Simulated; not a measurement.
# GaHSiSr, BLYP: a self-consistent calculation at fixed positions

Program: an electronic-structure code (development build), plane waves with its own PAW datasets. The cell is a crystal's, with a point defect. It was generated, and needn't be a real material.

## Input

Lengths are in Å, energies in eV and positions fractional. Keys for the starting density, mixing and convergence are left out.

```yaml
crystal:
  lattice:
    - [4.190638, -0.000766, -0.003619]
    - [-2.095982, 3.628972, 0.001567]
    - [-0.004259, -0.000329, 4.929156]
  atoms:
    - { symbol: Ga, position: [0.976139, 0.967037, 0.99169] }
    - { symbol: H, position: [0.626325, 0.280483, 0.883638] }
    - { symbol: Si, position: [0.365036, 0.611742, 0.446143] }
    - { symbol: Sr, position: [0.626104, 0.329807, 0.576015] }
kpoints:
  mp_grid: { grid: [5, 5, 4], shift: [0.0, 0.0, 0.0] }
magnetization:
  spin_polarized: false
scf:
  occupations: { method: fermi_dirac }
  lower_state_search: "off"
hamiltonian:
  pseudopotentials: { kind: paw }
  xc: blyp
basis:
  ecutwfc: 420
```

## Result

- Free energy: -7997.3363 eV per cell, -1999.3341 eV per atom (its zero depends on the PAW datasets)
- Energy extrapolated to zero smearing: -7997.3005 eV per cell
- Valence electrons: 28
- k-points at the start of the run: 51
- Spin: not polarised

Electrons near each atom are the smooth valence density's integral over a sphere (radii in Å: Ga 1.40, H 0.66, Si 1.40, Sr 1.40). The spheres may overlap, only waves up to 11 Å⁻¹ are summed, and the values aren't ionic charges.

| Atom | Electrons |
|---|---|
| Ga 1 | 11.68 |
| H 2 | 0.78 |
| Si 3 | 3.64 |
| Sr 4 | 8.92 |

Long-wave Fourier components of the smooth valence density, as the integral over the cell of the density times exp(-iG·r), in electrons:

| h k l | d, Å | Re | Im |
|---|---|---|---|
| 0 0 1 | 4.929 | 2.93 | 3.68 |
| 1 -1 0 | 3.630 | 7.93 | -4.95 |
| 0 1 0 | 3.629 | 5.50 | -2.72 |
| 1 0 0 | 3.628 | 4.06 | 4.91 |
| 1 -1 -1 | 2.925 | 6.94 | 2.30 |
| 1 0 -1 | 2.924 | 13.9 | 0.66 |
| 0 1 -1 | 2.922 | 8.89 | 4.51 |
| 0 1 1 | 2.922 | 13.6 | 3.84 |
| 1 -1 1 | 2.921 | 12.3 | 1.27 |
| 1 0 1 | 2.920 | 9.73 | -1.51 |
| 0 0 2 | 2.465 | 10.6 | -1.03 |
| 1 -2 0 | 2.095 | 10.1 | -1.70 |
| 2 -1 0 | 2.095 | 10.1 | 1.86 |
| 1 1 0 | 2.095 | 9.75 | 3.54 |

This state isn't known to be the ground state.
